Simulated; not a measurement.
# S2LaRb, r2SCAN: a self-consistent calculation at fixed positions

Program: an electronic-structure code (development build), plane waves with its own PAW datasets. The cell is a known structure type with other elements put in, then strained and with its atoms displaced. It was generated, and needn't be a real material.

## Input

Lengths are in Å, energies in eV and positions fractional. Keys for the starting density, mixing and convergence are left out.

```yaml
crystal:
  lattice:
    - [4.421295, 0.009018, -0.009118]
    - [-2.202838, 3.773053, -0.021482]
    - [-0.021469, -2.572001, 8.001701]
  atoms:
    - { symbol: S, position: [0.229762, 0.505076, 0.749573] }
    - { symbol: S, position: [0.753632, 0.548509, 0.321963] }
    - { symbol: La, position: [0.591249, 0.025605, 0.485994] }
    - { symbol: Rb, position: [0.940219, 0.999764, 0.979801] }
kpoints:
  mp_grid: { grid: [5, 5, 3], shift: [0.5, 0.5, 0.5] }
magnetization:
  spin_polarized: false
scf:
  occupations: { method: fermi_dirac }
  lower_state_search: "off"
hamiltonian:
  pseudopotentials: { kind: paw }
  xc: r2scan
basis:
  ecutwfc: 500
```

## Result

- Free energy: -11361.9987 eV per cell, -2840.4997 eV per atom (its zero depends on the PAW datasets)
- Energy extrapolated to zero smearing: -11361.9987 eV per cell
- Valence electrons: 32
- k-points at the start of the run: 38
- Spin: not polarised

Electrons near each atom are the smooth valence density's integral over a sphere (radii in Å: S 1.32, La 1.40, Rb 1.40). The spheres may overlap, only waves up to 11 Å⁻¹ are summed, and the values aren't ionic charges.

| Atom | Electrons |
|---|---|
| S 1 | 5.27 |
| S 2 | 5.43 |
| La 3 | 8.13 |
| Rb 4 | 7.49 |

Long-wave Fourier components of the smooth valence density, as its integral over the cell times exp(-iG·r), in electrons:

| h k l | d, Å | Re | Im |
|---|---|---|---|
| 0 0 1 | 7.984 | -3.78 | 0.87 |
| 0 0 2 | 3.992 | 4.72 | 5.50 |
| 1 0 0 | 3.769 | 0.97 | 4.97 |
| 1 -1 0 | 3.760 | 0.47 | 4.23 |
| 0 1 -1 | 3.739 | 0.72 | 0.71 |
| 1 0 -1 | 3.653 | 2.33 | -3.97 |
| 1 -1 1 | 3.633 | 2.43 | 0.80 |
| 0 1 0 | 3.588 | 3.30 | 0.33 |
| 0 1 -2 | 3.215 | 14.1 | -0.96 |
| 1 -1 -1 | 3.209 | 13.5 | 1.55 |
| 1 0 1 | 3.207 | 13.6 | -0.89 |
| 1 0 -2 | 3.003 | 3.02 | 4.32 |
| 1 -1 2 | 2.986 | 1.56 | 2.92 |
| 0 1 1 | 2.947 | 1.97 | 0.06 |

This state isn't known to be the ground state.
